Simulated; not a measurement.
# K2O4Cr2, PBE +U with spin-orbit coupling: a self-consistent calculation at fixed positions

Program: an electronic-structure code (development build), plane waves with its own PAW datasets. The cell matches entry 1534559 of the Crystallography Open Database, at 1.018 times its volume per atom.

## Input

Lengths are in Å, energies in eV and positions fractional. Keys for the starting density, mixing and convergence are left out.

```yaml
crystal:
  lattice:
    - [0.0, 1.7680367, 11.99896976]
    - [-1.53115841, -0.88401835, 11.99896976]
    - [1.53115841, -0.88401835, 11.99896976]
  atoms:
    - { symbol: K, position: [0.0, 0.0, 0.0] }
    - { symbol: K, position: [0.5, 0.5, 0.5] }
    - { symbol: O, position: [0.11205, 0.11205, 0.11205] }
    - { symbol: O, position: [0.61205, 0.61205, 0.61205] }
    - { symbol: O, position: [0.38795, 0.38795, 0.38795] }
    - { symbol: O, position: [0.88795, 0.88795, 0.88795] }
    - { symbol: Cr, position: [0.25, 0.25, 0.25], spin: 3, spin_axis: [0.12624, -0.07289, 0.98932] }
    - { symbol: Cr, position: [0.75, 0.75, 0.75], spin: -3, spin_axis: [0.12624, -0.07289, 0.98932] }
kpoints:
  mp_grid: { grid: [7, 7, 7], shift: [0.5, 0.5, 0.5] }
magnetization:
  noncollinear: true
  spin_orbit: true
scf:
  occupations: { method: gaussian, width: 0.0539 }
hamiltonian:
  pseudopotentials: { kind: paw_fr }
  xc: pbe
  hubbard:
    projectors: all-electron-ortho-atomic
    sites: [{ species: Cr, l: d, u_eff: 2.64 }]
basis:
  ecutwfc: 420
```

## Result

- Free energy: -12102.3410 eV per cell, -1512.7926 eV per atom (its zero depends on the PAW datasets)
- Energy extrapolated to zero smearing: -12102.3410 eV per cell
- Valence electrons: 70
- k-points at the start of the run: 172
- Spin: spinor wavefunctions
- Total spin moment of the cell: about (0.0, 0.0, 0.0) μB

Electrons near each atom are the smooth valence density's integral over a sphere (radii in Å: K 1.40, O 0.95, Cr 1.40). The spheres may overlap, only waves up to 11 Å⁻¹ are summed, and the values aren't ionic charges. The spin moments are the program's own, under a smooth weight round each atom that overlaps its neighbours', so an atom can show some of a neighbour's spin and they needn't add up to the total.

| Atom | Electrons | Spin moment (x, y, z), μB |
|---|---|---|
| K 1 | 7.98 | 0.00, 0.00, 0.00 |
| K 2 | 7.98 | 0.00, 0.00, 0.00 |
| O 3 | 5.71 | -0.02, 0.02, -0.27 |
| O 4 | 5.71 | 0.02, -0.02, 0.27 |
| O 5 | 5.71 | -0.02, 0.02, -0.27 |
| O 6 | 5.71 | 0.02, -0.02, 0.27 |
| Cr 7 | 13.73 | 0.21, -0.18, 2.66 |
| Cr 8 | 13.73 | -0.21, 0.18, -2.66 |

Eigenvalues of the Hubbard occupation matrices (spin and orbital together):

- Cr 7 3d: 0.08 0.08 0.08 0.23 0.23 0.34 0.34 0.99 0.99 0.99
- Cr 8 3d: 0.08 0.08 0.08 0.23 0.23 0.34 0.34 0.99 0.99 0.99

Long-wave Fourier components of the smooth valence density, as its integral over the cell times exp(-iG·r), in electrons:

| h k l | d, Å | Re | Im |
|---|---|---|---|
| 2 2 2 | 6.000 | -20.4 | 0.00 |
| 4 4 4 | 3.000 | 18.2 | 0.00 |
| 0 1 1 | 2.624 | -5.42 | 0.00 |
| 1 0 1 | 2.624 | -5.42 | 0.00 |
| 1 1 0 | 2.624 | -5.42 | 0.00 |
| 2 1 1 | 2.544 | 9.88 | 0.00 |
| 1 1 2 | 2.544 | 9.88 | 0.00 |
| 1 2 1 | 2.544 | 9.88 | 0.00 |
| 2 3 3 | 2.285 | 34.0 | 0.00 |
| 3 2 3 | 2.285 | 34.0 | 0.00 |
| 3 3 2 | 2.285 | 34.0 | 0.00 |
| 4 3 3 | 2.135 | 1.93 | 0.00 |
| 3 3 4 | 2.135 | 1.93 | 0.00 |
| 3 4 3 | 2.135 | 1.93 | 0.00 |

This state isn't known to be the ground state.
